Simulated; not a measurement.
# Y6Ge6Br4, r2SCAN: a self-consistent calculation at fixed positions

Program: an electronic-structure code (development build), plane waves with its own PAW datasets. The cell is a known structure type with other elements put in, then strained and with its atoms displaced. It was generated, and needn't be a real material.

## Input

Lengths are in Å, energies in eV and positions fractional. Keys for the starting density, mixing and convergence are left out.

```yaml
crystal:
  lattice:
    - [0.08098, 4.320986, -0.027274]
    - [8.979877, -1.986209, 0.230327]
    - [1.2181, 0.096415, -10.558913]
  atoms:
    - { symbol: "Y", position: [0.665485, 0.346816, 0.854576] }
    - { symbol: "Y", position: [0.318279, 0.643274, 0.145988] }
    - { symbol: Ge, position: [0.089504, 0.1795, 0.722357] }
    - { symbol: Ge, position: [0.91031, 0.813654, 0.284039] }
    - { symbol: "Y", position: [0.479989, 0.939844, 0.830491] }
    - { symbol: "Y", position: [0.537991, 0.060856, 0.175257] }
    - { symbol: "Y", position: [0.403191, 0.774282, 0.487812] }
    - { symbol: "Y", position: [0.608928, 0.230837, 0.515846] }
    - { symbol: Ge, position: [0.976889, 0.954089, 0.613398] }
    - { symbol: Ge, position: [0.02138, 0.048855, 0.384665] }
    - { symbol: Br, position: [0.294464, 0.602288, 0.874459] }
    - { symbol: Br, position: [0.705059, 0.402515, 0.130134] }
    - { symbol: Ge, position: [0.072775, 0.136302, 0.954224] }
    - { symbol: Ge, position: [0.928638, 0.867958, 0.044278] }
    - { symbol: Br, position: [0.769831, 0.547696, 0.60682] }
    - { symbol: Br, position: [0.219272, 0.450633, 0.393579] }
kpoints:
  mp_grid: { grid: [4, 2, 2], shift: [0.0, 0.5, 0.5] }
magnetization:
  spin_polarized: false
scf:
  occupations: { method: fermi_dirac }
  lower_state_search: "off"
hamiltonian:
  pseudopotentials: { kind: paw }
  xc: r2scan
basis:
  ecutwfc: 500
```

## Result

- Free energy: -60166.6464 eV per cell, -3760.4154 eV per atom (its zero depends on the PAW datasets)
- Energy extrapolated to zero smearing: -60166.5472 eV per cell
- Valence electrons: 178
- k-points at the start of the run: 8
- Spin: not polarised

Electrons near each atom are the smooth valence density's integral over a sphere (radii in Å: Y 1.40, Ge 1.40, Br 1.40). The spheres may overlap, only waves up to 11 Å⁻¹ are summed, and the values aren't ionic charges.

| Atom | Electrons |
|---|---|
| Y 1 | 8.77 |
| Y 2 | 8.76 |
| Ge 3 | 13.17 |
| Ge 4 | 13.11 |
| Y 5 | 8.79 |
| Y 6 | 8.77 |
| Y 7 | 8.73 |
| Y 8 | 8.72 |
| Ge 9 | 13.10 |
| Ge 10 | 13.08 |
| Br 11 | 6.15 |
| Br 12 | 6.15 |
| Ge 13 | 13.13 |
| Ge 14 | 13.09 |
| Br 15 | 6.16 |
| Br 16 | 6.17 |

Long-wave Fourier components of the smooth valence density, as its integral over the cell times exp(-iG·r), in electrons:

| h k l | d, Å | Re | Im |
|---|---|---|---|
| 0 0 1 | 10.584 | 0.90 | 0.03 |
| 0 1 0 | 8.981 | 41.1 | -0.59 |
| 0 1 1 | 7.175 | 20.7 | 0.42 |
| 0 1 -1 | 6.562 | -26.4 | -1.31 |
| 0 0 2 | 5.292 | 5.98 | 1.15 |
| 0 1 2 | 4.751 | 11.9 | 1.43 |
| 0 2 0 | 4.491 | 3.87 | -0.81 |
| 0 1 -2 | 4.389 | -7.61 | -0.38 |
| 0 2 1 | 4.275 | 3.05 | -1.10 |
| 1 0 0 | 4.234 | 29.3 | 0.99 |
| 1 -1 0 | 4.164 | 30.6 | 0.97 |
| 0 2 -1 | 4.006 | -6.98 | -0.05 |
| 1 0 1 | 3.979 | 1.88 | -1.50 |
| 1 -1 -1 | 3.885 | 0.87 | -0.38 |

This state isn't known to be the ground state.
